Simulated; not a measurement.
# WBa3F6, PBE: a self-consistent calculation at fixed positions

Program: an electronic-structure code (development build), plane waves with its own PAW datasets. The cell is a known structure type with other elements put in, then strained and with its atoms displaced. It was generated, and needn't be a real material.

## Input

Lengths are in Å, energies in eV and positions fractional. Keys for the starting density, mixing and convergence are left out.

```yaml
crystal:
  lattice:
    - [0.002147, 4.587929, 4.589156]
    - [4.586518, 0.000381, 4.590922]
    - [4.585483, 4.58866, 0.001416]
  atoms:
    - { symbol: W, position: [0.00061, 0.994693, 0.996243] }
    - { symbol: Ba, position: [0.24869, 0.245974, 0.251127] }
    - { symbol: Ba, position: [0.757768, 0.748416, 0.751639] }
    - { symbol: Ba, position: [0.511506, 0.493918, 0.495147] }
    - { symbol: F, position: [0.799718, 0.197967, 0.204253] }
    - { symbol: F, position: [0.19649, 0.795896, 0.207645] }
    - { symbol: F, position: [0.201142, 0.797832, 0.799799] }
    - { symbol: F, position: [0.794629, 0.201776, 0.801309] }
    - { symbol: F, position: [0.201088, 0.204128, 0.799956] }
    - { symbol: F, position: [0.797746, 0.798942, 0.208622] }
kpoints:
  mp_grid: { grid: [4, 4, 4], shift: [0.0, 0.0, 0.0] }
magnetization:
  spin_polarized: false
scf:
  occupations: { method: fermi_dirac }
  lower_state_search: "off"
hamiltonian:
  pseudopotentials: { kind: paw }
  xc: pbe
basis:
  ecutwfc: 420
```

## Result

- Free energy: -33085.1398 eV per cell, -3308.5140 eV per atom (its zero depends on the PAW datasets)
- Energy extrapolated to zero smearing: -33084.9644 eV per cell
- Valence electrons: 86
- k-points at the start of the run: 36
- Spin: not polarised

Electrons near each atom are the smooth valence density's integral over a sphere (radii in Å: W 1.40, Ba 1.40, F 0.96). The spheres may overlap, only waves up to 11 Å⁻¹ are summed, and the values aren't ionic charges.

| Atom | Electrons |
|---|---|
| W 1 | 14.40 |
| Ba 2 | 7.38 |
| Ba 3 | 7.38 |
| Ba 4 | 7.46 |
| F 5 | 6.79 |
| F 6 | 6.79 |
| F 7 | 6.83 |
| F 8 | 6.81 |
| F 9 | 6.78 |
| F 10 | 6.81 |

Long-wave Fourier components of the smooth valence density, as its integral over the cell times exp(-iG·r), in electrons:

| h k l | d, Å | Re | Im |
|---|---|---|---|
| 1 1 1 | 5.299 | 15.5 | 0.48 |
| 0 1 0 | 5.298 | 15.9 | 0.14 |
| 0 0 1 | 5.296 | 15.5 | -0.21 |
| 1 0 0 | 5.295 | 16.4 | 0.56 |
| 1 1 0 | 4.589 | 19.1 | 0.75 |
| 1 0 1 | 4.588 | 19.1 | -0.20 |
| 0 1 1 | 4.585 | 19.2 | 0.14 |
| 0 1 -1 | 3.245 | 12.0 | 0.11 |
| 1 2 1 | 3.245 | 12.4 | 1.31 |
| 2 1 1 | 3.245 | 12.4 | -0.27 |
| 1 1 2 | 3.244 | 12.2 | 0.21 |
| 1 -1 0 | 3.243 | 12.3 | -0.91 |
| 1 0 -1 | 3.243 | 12.2 | -0.46 |
| 2 2 1 | 2.768 | 2.39 | 1.12 |

This state isn't known to be the ground state.
